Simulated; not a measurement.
# O8Se4, a composed functional: a self-consistent calculation at fixed positions

Program: an electronic-structure code (development build), plane waves with its own PAW datasets. The cell is strained, with displaced atoms. It was generated, and needn't be a real material.

## Input

Lengths are in Å, energies in eV and positions fractional. Keys for the starting density, mixing and convergence are left out.

```yaml
crystal:
  lattice:
    - [5.12197, -0.007898, 0.091057]
    - [-0.006961, 4.577712, -0.030647]
    - [0.135195, -0.051628, 7.822093]
  atoms:
    - { symbol: O, position: [0.245267, 0.157335, 0.836097] }
    - { symbol: O, position: [0.749519, 0.860968, 0.337094] }
    - { symbol: O, position: [0.761773, 0.146622, 0.839327] }
    - { symbol: O, position: [0.270745, 0.844283, 0.352019] }
    - { symbol: O, position: [0.506158, 0.624592, 0.967517] }
    - { symbol: O, position: [0.497002, 0.392195, 0.466045] }
    - { symbol: O, position: [0.031999, 0.736065, 0.678001] }
    - { symbol: O, position: [0.991407, 0.255149, 0.17786] }
    - { symbol: Se, position: [0.493899, 0.254246, 0.000412] }
    - { symbol: Se, position: [0.493096, 0.743712, 0.503382] }
    - { symbol: Se, position: [0.997329, 0.114611, 0.363207] }
    - { symbol: Se, position: [0.991053, 0.897671, 0.880014] }
kpoints:
  mp_grid: { grid: [4, 4, 3], shift: [0.0, 0.5, 0.0] }
magnetization:
  spin_polarized: false
scf:
  occupations: { method: fermi_dirac }
  lower_state_search: "off"
hamiltonian:
  pseudopotentials: { kind: paw }
  xc: { exchange: r2scan, correlation: pbe }
basis:
  ecutwfc: 500
```

## Result

- Free energy: -26445.5215 eV per cell, -2203.7935 eV per atom (its zero depends on the PAW datasets)
- Energy extrapolated to zero smearing: -26445.5215 eV per cell
- Valence electrons: 112
- k-points at the start of the run: 24
- Spin: not polarised

Electrons near each atom are the smooth valence density's integral over a sphere (radii in Å: O 0.95, Se 1.40). The spheres may overlap, only waves up to 11 Å⁻¹ are summed, and the values aren't ionic charges.

| Atom | Electrons |
|---|---|
| O 1 | 5.73 |
| O 2 | 5.80 |
| O 3 | 5.84 |
| O 4 | 5.81 |
| O 5 | 5.66 |
| O 6 | 5.78 |
| O 7 | 5.67 |
| O 8 | 5.85 |
| Se 9 | 15.63 |
| Se 10 | 16.30 |
| Se 11 | 16.55 |
| Se 12 | 16.38 |

Long-wave Fourier components of the smooth valence density, as its integral over the cell times exp(-iG·r), in electrons:

| h k l | d, Å | Re | Im |
|---|---|---|---|
| 0 0 1 | 7.818 | 0.65 | -0.55 |
| 1 0 0 | 5.120 | -0.21 | -0.79 |
| 0 1 0 | 4.577 | 22.9 | -0.48 |
| 1 0 1 | 4.353 | 2.95 | 1.62 |
| 1 0 -1 | 4.216 | 0.46 | 1.91 |
| 0 1 -1 | 3.973 | 9.70 | -19.8 |
| 0 1 1 | 3.928 | -6.82 | -20.7 |
| 0 0 2 | 3.909 | 17.8 | 37.6 |
| 1 -1 0 | 3.417 | 23.8 | 3.49 |
| 1 1 0 | 3.408 | 25.6 | -0.71 |
| 1 -1 1 | 3.170 | 19.7 | -21.4 |
| 1 0 2 | 3.161 | -37.7 | 10.3 |
| 1 1 1 | 3.139 | -17.5 | 21.5 |
| 1 1 -1 | 3.109 | 15.3 | 21.5 |

This state isn't known to be the ground state.
